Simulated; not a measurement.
# Pb2Pd4Pr4, PBE: a self-consistent calculation at fixed positions

Program: an electronic-structure code (development build), plane waves with its own PAW datasets. The cell is strained, with displaced atoms. It was generated, and needn't be a real material.

## Input

Lengths are in Å, energies in eV and positions fractional. Keys for the starting density, mixing and convergence are left out.

```yaml
crystal:
  lattice:
    - [8.046277, -0.000199, -0.000179]
    - [-0.000199, 8.04654, 0.000199]
    - [-8.7e-05, 9.7e-05, 3.918252]
  atoms:
    - { symbol: Pb, position: [0.9878, 0.010964, 0.92729] }
    - { symbol: Pb, position: [0.497435, 0.499053, 0.018175] }
    - { symbol: Pd, position: [0.357646, 0.873741, 0.062373] }
    - { symbol: Pd, position: [0.109988, 0.365322, 0.037314] }
    - { symbol: Pd, position: [0.63167, 0.139648, 0.993258] }
    - { symbol: Pd, position: [0.875956, 0.637951, 0.016457] }
    - { symbol: Pr, position: [0.15835, 0.661626, 0.47029] }
    - { symbol: Pr, position: [0.353603, 0.192407, 0.530373] }
    - { symbol: Pr, position: [0.817066, 0.312535, 0.492395] }
    - { symbol: Pr, position: [0.68594, 0.81564, 0.459475] }
kpoints:
  mp_grid: { grid: [3, 3, 5], shift: [0.0, 0.0, 0.0] }
magnetization:
  spin_polarized: false
scf:
  occupations: { method: fermi_dirac }
  lower_state_search: "off"
hamiltonian:
  pseudopotentials: { kind: paw }
  xc: pbe
basis:
  ecutwfc: 420
```

## Result

- Free energy: -79447.2861 eV per cell, -7944.7286 eV per atom (its zero depends on the PAW datasets)
- Energy extrapolated to zero smearing: -79446.3831 eV per cell
- Valence electrons: 152
- k-points at the start of the run: 23
- Spin: not polarised

Electrons near each atom are the smooth valence density's integral over a sphere (radii in Å: Pb 1.40, Pd 1.40, Pr 1.40). The spheres may overlap, only waves up to 11 Å⁻¹ are summed, and the values aren't ionic charges.

| Atom | Electrons |
|---|---|
| Pb 1 | 12.05 |
| Pb 2 | 12.07 |
| Pd 3 | 17.19 |
| Pd 4 | 17.26 |
| Pd 5 | 17.34 |
| Pd 6 | 17.33 |
| Pr 7 | 10.42 |
| Pr 8 | 10.40 |
| Pr 9 | 10.46 |
| Pr 10 | 10.42 |

Long-wave Fourier components of the smooth valence density, as its integral over the cell times exp(-iG·r), in electrons:

| h k l | d, Å | Re | Im |
|---|---|---|---|
| 0 1 0 | 8.046 | -1.28 | -2.73 |
| 1 0 0 | 8.046 | 2.49 | 3.38 |
| 1 -1 0 | 5.690 | -15.8 | -1.70 |
| 1 1 0 | 5.689 | -12.9 | 3.94 |
| 0 2 0 | 4.023 | -7.75 | -1.74 |
| 2 0 0 | 4.023 | 1.92 | 2.37 |
| 0 0 1 | 3.918 | 41.9 | -8.60 |
| 1 -2 0 | 3.599 | -19.1 | -3.15 |
| 2 -1 0 | 3.599 | 14.0 | 7.92 |
| 1 2 0 | 3.598 | 19.6 | -4.28 |
| 2 1 0 | 3.598 | -21.8 | -0.91 |
| 0 1 1 | 3.523 | 6.84 | 4.35 |
| 1 0 -1 | 3.523 | 5.74 | -3.03 |
| 0 1 -1 | 3.523 | -6.38 | -5.93 |

This state isn't known to be the ground state.
